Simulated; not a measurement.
# Hg2Cl8PtRb2, a composed functional: a self-consistent calculation at fixed positions

Program: an electronic-structure code (development build), plane waves with its own PAW datasets. The cell is a known structure type with other elements put in, at an estimated volume. It was generated, and needn't be a real material.

## Input

Lengths are in Å, energies in eV and positions fractional. Keys for the starting density, mixing and convergence are left out.

```yaml
crystal:
  lattice:
    - [5.688311, 3.388073, 0.0]
    - [5.688311, -3.388073, 0.0]
    - [3.336034, 0.0, -9.185624]
  atoms:
    - { symbol: Hg, position: [0.1336, 0.1336, 0.6018] }
    - { symbol: Hg, position: [0.8664, 0.8664, 0.3982] }
    - { symbol: Cl, position: [0.9191, 0.9191, 0.691] }
    - { symbol: Cl, position: [0.0809, 0.0809, 0.309] }
    - { symbol: Cl, position: [0.8981, 0.3693, 0.865] }
    - { symbol: Cl, position: [0.6307, 0.1019, 0.135] }
    - { symbol: Cl, position: [0.1019, 0.6307, 0.135] }
    - { symbol: Cl, position: [0.3693, 0.8981, 0.865] }
    - { symbol: Pt, position: [0.0, 0.0, 0.0] }
    - { symbol: Rb, position: [0.3732, 0.3732, 0.8335] }
    - { symbol: Rb, position: [0.6268, 0.6268, 0.1665] }
    - { symbol: Cl, position: [0.3472, 0.3472, 0.499] }
    - { symbol: Cl, position: [0.6528, 0.6528, 0.501] }
kpoints:
  mp_grid: { grid: [3, 3, 2], shift: [0.5, 0.5, 0.5] }
magnetization:
  spin_polarized: false
scf:
  occupations: { method: fermi_dirac }
  lower_state_search: "off"
hamiltonian:
  pseudopotentials: { kind: paw }
  xc: { exchange: r2scan, correlation: pbe }
basis:
  ecutwfc: 500
```

## Result

- Free energy: -55427.4016 eV per cell, -4263.6463 eV per atom (its zero depends on the PAW datasets)
- Energy extrapolated to zero smearing: -55427.4016 eV per cell
- Valence electrons: 132
- k-points at the start of the run: 6
- Spin: not polarised

Electrons near each atom are the smooth valence density's integral over a sphere (radii in Å: Hg 1.40, Cl 1.28, Pt 1.40, Rb 1.40). The spheres may overlap, only waves up to 11 Å⁻¹ are summed, and the values aren't ionic charges.

| Atom | Electrons |
|---|---|
| Hg 1 | 18.58 |
| Hg 2 | 18.58 |
| Cl 3 | 6.28 |
| Cl 4 | 6.28 |
| Cl 5 | 6.33 |
| Cl 6 | 6.33 |
| Cl 7 | 6.33 |
| Cl 8 | 6.33 |
| Pt 9 | 17.18 |
| Rb 10 | 7.48 |
| Rb 11 | 7.48 |
| Cl 12 | 6.28 |
| Cl 13 | 6.28 |

Long-wave Fourier components of the smooth valence density, as its integral over the cell times exp(-iG·r), in electrons:

| h k l | d, Å | Re | Im |
|---|---|---|---|
| 0 0 1 | 9.186 | -5.60 | 0.00 |
| 0 1 0 | 5.724 | 33.6 | 0.00 |
| 1 0 0 | 5.724 | 33.6 | 0.00 |
| 1 1 1 | 5.511 | 34.6 | 0.00 |
| 1 1 0 | 5.347 | 10.8 | 0.00 |
| 0 1 1 | 5.313 | 15.4 | 0.00 |
| 1 0 1 | 5.313 | 15.4 | 0.00 |
| 0 0 2 | 4.593 | 17.4 | 0.00 |
| 0 1 -1 | 4.503 | -21.5 | 0.00 |
| 1 0 -1 | 4.503 | -21.5 | 0.00 |
| 1 1 2 | 4.280 | -8.30 | 0.00 |
| 1 1 -1 | 4.058 | 1.07 | 0.00 |
| 0 1 2 | 3.952 | 1.21 | 0.00 |
| 1 0 2 | 3.952 | 1.21 | 0.00 |

This state isn't known to be the ground state.
